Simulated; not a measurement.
# Ge4Fe2H4, PBE: a self-consistent calculation at fixed positions

Program: an electronic-structure code (development build), plane waves with its own PAW datasets. The cell is a known structure type with other elements put in, at an estimated volume. It was generated, and needn't be a real material.

## Input

Lengths are in Å, energies in eV and positions fractional. Keys for the starting density, mixing and convergence are left out.

```yaml
crystal:
  lattice:
    - [5.81637, 0.0, 0.0]
    - [0.0, 5.81637, 0.0]
    - [0.0, 0.0, 3.232225]
  atoms:
    - { symbol: Ge, position: [0.394, 0.894, 0.0] }
    - { symbol: Ge, position: [0.106, 0.394, 0.0] }
    - { symbol: Ge, position: [0.606, 0.106, 0.0] }
    - { symbol: Ge, position: [0.894, 0.606, 0.0] }
    - { symbol: Fe, position: [0.0, 0.0, 0.0] }
    - { symbol: Fe, position: [0.5, 0.5, 0.0] }
    - { symbol: H, position: [0.183, 0.683, 0.5] }
    - { symbol: H, position: [0.317, 0.183, 0.5] }
    - { symbol: H, position: [0.817, 0.317, 0.5] }
    - { symbol: H, position: [0.683, 0.817, 0.5] }
kpoints:
  mp_grid: { grid: [3, 3, 6], shift: [0.0, 0.0, 0.5] }
magnetization:
  spin_polarized: false
scf:
  occupations: { method: fermi_dirac }
  lower_state_search: "off"
hamiltonian:
  pseudopotentials: { kind: paw }
  xc: pbe
basis:
  ecutwfc: 420
```

## Result

- Free energy: -26183.9669 eV per cell, -2618.3967 eV per atom (its zero depends on the PAW datasets)
- Energy extrapolated to zero smearing: -26183.8328 eV per cell
- Valence electrons: 92
- k-points at the start of the run: 9
- Spin: not polarised

Electrons near each atom are the smooth valence density's integral over a sphere (radii in Å: Ge 1.40, Fe 1.40, H 0.66). The spheres may overlap, only waves up to 11 Å⁻¹ are summed, and the values aren't ionic charges.

| Atom | Electrons |
|---|---|
| Ge 1 | 14.19 |
| Ge 2 | 14.19 |
| Ge 3 | 14.19 |
| Ge 4 | 14.19 |
| Fe 5 | 15.67 |
| Fe 6 | 15.67 |
| H 7 | 0.51 |
| H 8 | 0.51 |
| H 9 | 0.51 |
| H 10 | 0.51 |

Long-wave Fourier components of the smooth valence density, as its integral over the cell times exp(-iG·r), in electrons:

| h k l | d, Å | Re | Im |
|---|---|---|---|
| 1 1 0 | 4.113 | -1.78 | 0.00 |
| 1 -1 0 | 4.113 | -1.78 | 0.00 |
| 0 0 1 | 3.232 | 61.7 | 0.00 |
| 0 2 0 | 2.908 | 29.9 | 0.00 |
| 2 0 0 | 2.908 | 29.9 | 0.00 |
| 1 2 0 | 2.601 | 19.6 | 0.00 |
| 1 -2 0 | 2.601 | -19.6 | 0.00 |
| 2 1 0 | 2.601 | -19.6 | 0.00 |
| 2 -1 0 | 2.601 | 19.6 | 0.00 |
| 1 1 1 | 2.541 | -0.71 | 0.00 |
| 1 1 -1 | 2.541 | -0.71 | 0.00 |
| 1 -1 1 | 2.541 | -0.71 | 0.00 |
| 1 -1 -1 | 2.541 | -0.71 | 0.00 |
| 0 2 1 | 2.162 | 26.7 | 0.00 |

This state isn't known to be the ground state.
